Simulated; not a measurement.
# Cr2Cl4, a composed functional: a self-consistent calculation at fixed positions

Program: an electronic-structure code (development build), plane waves with its own PAW datasets. The cell matches entry 2310476 of the Crystallography Open Database, at 0.981 times its volume per atom.

## Input

Lengths are in Å, energies in eV and positions fractional. Keys for the starting density, mixing and convergence are left out.

```yaml
crystal:
  lattice:
    - [6.57840472, 0.0, 0.0]
    - [0.0, 5.91867647, 0.0]
    - [0.0, 0.0, 3.45761191]
  atoms:
    - { symbol: Cr, position: [0.0, 0.0, 0.0] }
    - { symbol: Cr, position: [0.5, 0.5, 0.5] }
    - { symbol: Cl, position: [0.359, 0.27, 0.0] }
    - { symbol: Cl, position: [0.641, 0.73, 0.0] }
    - { symbol: Cl, position: [0.859, 0.23, 0.5] }
    - { symbol: Cl, position: [0.141, 0.77, 0.5] }
kpoints:
  mp_grid: { grid: [3, 3, 5], shift: [0.0, 0.0, 0.0] }
magnetization:
  spin_polarized: false
scf:
  occupations: { method: gaussian, width: 0.0325 }
  lower_state_search: "off"
hamiltonian:
  pseudopotentials: { kind: paw }
  xc: { exchange: r2scan, correlation: pbe }
basis:
  ecutwfc: 500
```

## Result

- Free energy: -11101.7303 eV per cell, -1850.2884 eV per atom (its zero depends on the PAW datasets)
- Energy extrapolated to zero smearing: -11101.7303 eV per cell
- Valence electrons: 56
- k-points at the start of the run: 12
- Spin: not polarised

Electrons near each atom are the smooth valence density's integral over a sphere (radii in Å: Cr 1.40, Cl 1.28). The spheres may overlap, only waves up to 11 Å⁻¹ are summed, and the values aren't ionic charges.

| Atom | Electrons |
|---|---|
| Cr 1 | 13.03 |
| Cr 2 | 13.03 |
| Cl 3 | 6.30 |
| Cl 4 | 6.30 |
| Cl 5 | 6.30 |
| Cl 6 | 6.30 |

Long-wave Fourier components of the smooth valence density, as its integral over the cell times exp(-iG·r), in electrons:

| h k l | d, Å | Re | Im |
|---|---|---|---|
| 1 1 0 | 4.400 | 24.0 | 0.00 |
| 1 -1 0 | 4.400 | 24.0 | 0.00 |
| 2 0 0 | 3.289 | 16.6 | 0.00 |
| 1 0 1 | 3.061 | 9.60 | 0.00 |
| 1 0 -1 | 3.061 | 9.60 | 0.00 |
| 0 1 1 | 2.986 | 16.7 | 0.00 |
| 0 1 -1 | 2.986 | 16.7 | 0.00 |
| 0 2 0 | 2.959 | 5.30 | 0.00 |
| 2 1 0 | 2.875 | 12.7 | 0.00 |
| 2 -1 0 | 2.875 | -12.7 | 0.00 |
| 1 1 1 | 2.719 | -9.11 | 0.00 |
| 1 1 -1 | 2.719 | -9.11 | 0.00 |
| 1 -1 1 | 2.719 | 9.11 | 0.00 |
| 1 -1 -1 | 2.719 | 9.11 | 0.00 |

This state isn't known to be the ground state.
